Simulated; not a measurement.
# P8Si3V, a composed functional: a self-consistent calculation at fixed positions

Program: an electronic-structure code (development build), plane waves with its own PAW datasets. The cell is a crystal's, with a point defect. It was generated, and needn't be a real material.

## Input

Lengths are in Å, energies in eV and positions fractional. Keys for the starting density, mixing and convergence are left out.

```yaml
crystal:
  lattice:
    - [5.712317, -0.014394, 0.023826]
    - [-0.014394, 5.717295, -0.178448]
    - [0.023826, -0.178448, 5.612866]
  atoms:
    - { symbol: P, position: [0.390974, 0.376071, 0.368291] }
    - { symbol: P, position: [0.121749, 0.643129, 0.862567] }
    - { symbol: P, position: [0.87273, 0.100757, 0.58288] }
    - { symbol: P, position: [0.628279, 0.909736, 0.115881] }
    - { symbol: P, position: [0.594549, 0.633076, 0.618005] }
    - { symbol: P, position: [0.912148, 0.406827, 0.138494] }
    - { symbol: P, position: [0.089482, 0.894112, 0.394674] }
    - { symbol: P, position: [0.356226, 0.099657, 0.877217] }
    - { symbol: Si, position: [0.00302, 0.021462, 0.996621] }
    - { symbol: Si, position: [0.494582, 0.998807, 0.514648] }
    - { symbol: V, position: [0.50273, 0.46884, 0.019918] }
    - { symbol: Si, position: [0.993644, 0.486197, 0.46943] }
kpoints:
  mp_grid: { grid: [3, 3, 3], shift: [0.5, 0.5, 0.5] }
magnetization:
  spin_polarized: false
scf:
  occupations: { method: fermi_dirac }
  lower_state_search: "off"
hamiltonian:
  pseudopotentials: { kind: paw }
  xc: { exchange: rpbe, correlation: pbe }
total_charge: -1
basis:
  ecutwfc: 420
```

## Result

- Free energy: -10892.5579 eV per cell, -907.7132 eV per atom (its zero depends on the PAW datasets)
- Energy extrapolated to zero smearing: -10892.4641 eV per cell
- Valence electrons: 66
- k-points at the start of the run: 14
- Spin: not polarised

Electrons near each atom are the smooth valence density's integral over a sphere (radii in Å: P 1.39, Si 1.40, V 1.40). The spheres may overlap, only waves up to 11 Å⁻¹ are summed, and the values aren't ionic charges.

| Atom | Electrons |
|---|---|
| P 1 | 4.98 |
| P 2 | 4.65 |
| P 3 | 5.16 |
| P 4 | 4.69 |
| P 5 | 4.75 |
| P 6 | 5.09 |
| P 7 | 5.08 |
| P 8 | 5.03 |
| Si 9 | 3.94 |
| Si 10 | 4.00 |
| V 11 | 12.54 |
| Si 12 | 4.07 |

Long-wave Fourier components of the smooth valence density, as its integral over the cell times exp(-iG·r), in electrons:

| h k l | d, Å | Re | Im |
|---|---|---|---|
| 1 0 0 | 5.712 | -7.78 | -0.29 |
| 0 1 0 | 5.709 | -6.84 | -1.87 |
| 0 0 1 | 5.604 | 7.31 | -2.23 |
| 0 1 -1 | 4.131 | -6.06 | -4.16 |
| 1 -1 0 | 4.047 | 8.43 | -1.65 |
| 1 1 0 | 4.029 | 7.76 | 2.05 |
| 1 0 1 | 4.017 | -6.89 | -0.73 |
| 1 0 -1 | 3.984 | -9.35 | -0.86 |
| 0 1 1 | 3.879 | -9.84 | 0.47 |
| 1 -1 1 | 3.363 | 5.98 | -3.51 |
| 1 1 -1 | 3.333 | 4.62 | 1.72 |
| 1 1 1 | 3.213 | 6.08 | 0.86 |
| 1 -1 -1 | 3.205 | 5.60 | -1.19 |
| 2 0 0 | 2.856 | 12.7 | -0.03 |

This state isn't known to be the ground state.
